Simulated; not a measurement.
# SnCoS4Au2, a composed functional: a self-consistent calculation at fixed positions

Program: an electronic-structure code (development build), plane waves with its own PAW datasets. The cell is a known structure type with other elements put in, then strained and with its atoms displaced. It was generated, and needn't be a real material.

## Input

Lengths are in Å, energies in eV and positions fractional. Keys for the starting density, mixing and convergence are left out.

```yaml
crystal:
  lattice:
    - [0.004169, 5.451833, 0.007258]
    - [5.447649, 0.004169, -0.0089]
    - [2.734807, 2.720744, -5.447779]
  atoms:
    - { symbol: Sn, position: [0.508927, 0.498125, 0.002461] }
    - { symbol: Co, position: [0.998317, 0.992507, 0.002756] }
    - { symbol: S, position: [0.379453, 0.379055, 0.73019] }
    - { symbol: S, position: [0.622878, 0.117245, 0.267551] }
    - { symbol: S, position: [0.887724, 0.883294, 0.73751] }
    - { symbol: S, position: [0.104502, 0.622482, 0.263023] }
    - { symbol: Au, position: [0.750565, 0.244388, 0.497878] }
    - { symbol: Au, position: [0.244222, 0.753622, 0.505136] }
kpoints:
  mp_grid: { grid: [4, 4, 4], shift: [0.0, 0.5, 0.5] }
magnetization:
  spin_polarized: false
scf:
  occupations: { method: fermi_dirac, width: 0.1107 }
  lower_state_search: "off"
hamiltonian:
  pseudopotentials: { kind: paw }
  xc: { exchange: r2scan, correlation: pbe }
basis:
  ecutwfc: 500
```

## Result

- Free energy: -41114.9847 eV per cell, -5139.3731 eV per atom (its zero depends on the PAW datasets)
- Energy extrapolated to zero smearing: -41114.8436 eV per cell
- Valence electrons: 93
- k-points at the start of the run: 32
- Spin: not polarised

Electrons near each atom are the smooth valence density's integral over a sphere (radii in Å: Sn 1.40, Co 1.39, S 1.32, Au 1.40). The spheres may overlap, only waves up to 11 Å⁻¹ are summed, and the values aren't ionic charges.

| Atom | Electrons |
|---|---|
| Sn 1 | 12.33 |
| Co 2 | 16.43 |
| S 3 | 5.60 |
| S 4 | 5.69 |
| S 5 | 5.70 |
| S 6 | 5.60 |
| Au 7 | 18.27 |
| Au 8 | 18.22 |

Long-wave Fourier components of the smooth valence density, as its integral over the cell times exp(-iG·r), in electrons:

| h k l | d, Å | Re | Im |
|---|---|---|---|
| 0 0 1 | 5.447 | -7.48 | -0.14 |
| 1 0 0 | 4.881 | 5.19 | 0.97 |
| 0 1 1 | 4.879 | 2.68 | 0.71 |
| 1 0 1 | 4.870 | 4.92 | 0.53 |
| 0 1 0 | 4.866 | 5.14 | 0.61 |
| 1 1 1 | 3.857 | -4.41 | -0.39 |
| 1 -1 0 | 3.851 | -4.38 | -1.85 |
| 1 -1 -1 | 3.151 | 45.7 | -11.4 |
| 1 1 2 | 3.148 | 45.7 | -11.4 |
| 1 1 0 | 3.147 | 45.5 | 12.1 |
| 1 -1 1 | 3.138 | 45.3 | 9.79 |
| 0 1 2 | 3.026 | 6.09 | 0.53 |
| 1 0 -1 | 3.026 | 3.32 | 0.79 |
| 1 0 2 | 3.018 | 3.32 | 0.35 |

This state isn't known to be the ground state.
